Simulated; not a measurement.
# Te2Ni2Lu7, r2SCAN: a self-consistent calculation at fixed positions

Program: an electronic-structure code (development build), plane waves with its own PAW datasets. The cell is strained, with displaced atoms. It was generated, and needn't be a real material.

## Input

Lengths are in Å, energies in eV and positions fractional. Keys for the starting density, mixing and convergence are left out.

```yaml
crystal:
  lattice:
    - [-2.100859, 7.467959, 4.673357]
    - [4.077616, -0.049155, 0.028568]
    - [1.906577, 7.425298, -4.683806]
  atoms:
    - { symbol: Te, position: [0.342775, 0.340433, 0.644904] }
    - { symbol: Ni, position: [0.314387, 0.04223, 0.165614] }
    - { symbol: Ni, position: [0.819698, 0.127029, 0.709369] }
    - { symbol: Te, position: [0.720442, 0.21791, 0.285545] }
    - { symbol: Lu, position: [0.054383, 0.729431, 0.627957] }
    - { symbol: Lu, position: [0.405316, 0.725297, 0.90652] }
    - { symbol: Lu, position: [0.002749, 0.01154, 0.987219] }
    - { symbol: Lu, position: [0.717951, 0.52768, 0.545007] }
    - { symbol: Lu, position: [0.456462, 0.606769, 0.288217] }
    - { symbol: Lu, position: [0.664354, 0.324467, 0.953164] }
    - { symbol: Lu, position: [0.016835, 0.379176, 0.291663] }
kpoints:
  mp_grid: { grid: [3, 5, 3], shift: [0.5, 0.0, 0.5] }
magnetization:
  spin_polarized: false
scf:
  occupations: { method: fermi_dirac, width: 0.0981 }
  lower_state_search: "off"
hamiltonian:
  pseudopotentials: { kind: paw }
  xc: r2scan
basis:
  ecutwfc: 500
```

## Result

- Free energy: -128891.6038 eV per cell, -11717.4185 eV per atom (its zero depends on the PAW datasets)
- Energy extrapolated to zero smearing: -128891.4563 eV per cell
- Valence electrons: 243
- k-points at the start of the run: 23
- Spin: not polarised

Electrons near each atom are the smooth valence density's integral over a sphere (radii in Å: Te 1.40, Ni 1.38, Lu 1.40). The spheres may overlap, only waves up to 11 Å⁻¹ are summed, and the values aren't ionic charges.

| Atom | Electrons |
|---|---|
| Te 1 | 14.28 |
| Ni 2 | 17.50 |
| Ni 3 | 17.71 |
| Te 4 | 14.41 |
| Lu 5 | 22.79 |
| Lu 6 | 22.77 |
| Lu 7 | 22.68 |
| Lu 8 | 22.98 |
| Lu 9 | 22.87 |
| Lu 10 | 22.95 |
| Lu 11 | 22.90 |

Long-wave Fourier components of the smooth valence density, as the integral over the cell of the density times exp(-iG·r), in electrons:

| h k l | d, Å | Re | Im |
|---|---|---|---|
| 0 0 1 | 7.944 | 7.02 | -1.20 |
| 1 0 0 | 7.936 | -0.10 | 14.8 |
| 1 0 1 | 7.445 | -28.5 | -3.33 |
| 1 0 -1 | 4.692 | -0.81 | -23.5 |
| 1 0 2 | 4.389 | -10.9 | -6.24 |
| 2 0 1 | 4.386 | 15.1 | -10.5 |
| 0 0 2 | 3.972 | -9.28 | -6.03 |
| 2 0 0 | 3.968 | 15.3 | 15.5 |
| 1 -1 0 | 3.957 | -9.86 | -3.56 |
| 0 1 1 | 3.907 | 26.3 | 0.17 |
| 0 1 0 | 3.759 | -21.8 | -13.5 |
| 2 0 2 | 3.723 | -7.21 | -3.75 |
| 1 -1 -1 | 3.719 | -17.2 | 3.49 |
| 1 -1 1 | 3.388 | 12.8 | 16.3 |

This state isn't known to be the ground state. Spin polarisation was switched off, and a magnetic state may lie much lower.
